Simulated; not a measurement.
# Bi2O2I2, a composed functional: a self-consistent calculation at fixed positions

Program: an electronic-structure code (development build), plane waves with its own PAW datasets. The cell is a slab in vacuum. It was generated, and needn't be a real material.

## Input

Lengths are in Å, energies in eV and positions fractional. Keys for the starting density, mixing and convergence are left out.

```yaml
crystal:
  lattice:
    - [4.109658, 0.0, 0.0]
    - [-0.350453, 10.273946, 0.0]
    - [0.0, 0.0, 20.26252146]
  atoms:
    - { symbol: Bi, position: [0.002971, 0.20908, 0.49312368] }
    - { symbol: Bi, position: [0.493695, 0.903392, 0.44734682] }
    - { symbol: O, position: [0.982402, 0.017608, 0.4194937] }
    - { symbol: O, position: [0.494401, 0.097432, 0.51681953] }
    - { symbol: I, position: [0.990941, 0.825968, 0.58050631] }
    - { symbol: I, position: [0.481707, 0.466808, 0.54911174] }
kpoints:
  mp_grid: { grid: [5, 2, 1], shift: [0.5, 0.0, 0.0] }
magnetization:
  spin_polarized: false
scf:
  occupations: { method: fermi_dirac }
  lower_state_search: "off"
hamiltonian:
  pseudopotentials: { kind: paw }
  xc: { exchange: { slater: 0.37, rpw86: 0.63 }, correlation: pbesol }
efield:
  axis: 3
  dipole_correction: true
basis:
  ecutwfc: 420
```

## Result

- Free energy: -40709.7301 eV per cell, -6784.9550 eV per atom (its zero depends on the PAW datasets)
- Energy extrapolated to zero smearing: -40709.7097 eV per cell
- Valence electrons: 76
- k-points at the start of the run: 6
- Spin: not polarised

Electrons near each atom are the smooth valence density's integral over a sphere (radii in Å: Bi 1.40, O 0.95, I 1.40). The spheres may overlap, only waves up to 11 Å⁻¹ are summed, and the values aren't ionic charges.

| Atom | Electrons |
|---|---|
| Bi 1 | 12.46 |
| Bi 2 | 12.48 |
| O 3 | 5.46 |
| O 4 | 5.44 |
| I 5 | 14.96 |
| I 6 | 14.98 |

Long-wave Fourier components of the smooth valence density, as its integral over the cell times exp(-iG·r), in electrons:

| h k l | d, Å | Re | Im |
|---|---|---|---|
| 0 0 1 | 20.262 | -70.4 | 5.66 |
| 0 1 0 | 10.274 | 17.2 | 1.43 |
| 0 0 2 | 10.131 | 55.4 | -9.66 |
| 0 1 1 | 9.163 | -19.4 | -6.86 |
| 0 1 -1 | 9.163 | -11.6 | 7.84 |
| 0 1 2 | 7.214 | 16.9 | 7.94 |
| 0 1 -2 | 7.214 | 4.61 | -19.0 |
| 0 0 3 | 6.754 | -35.3 | 11.1 |
| 0 1 3 | 5.644 | -10.6 | -5.59 |
| 0 1 -3 | 5.644 | 1.05 | 29.2 |
| 0 2 0 | 5.137 | 6.30 | 15.7 |
| 0 0 4 | 5.066 | 15.3 | -9.95 |
| 0 2 1 | 4.979 | -9.78 | -16.8 |
| 0 2 -1 | 4.979 | -1.68 | -10.1 |

This state isn't known to be the ground state.
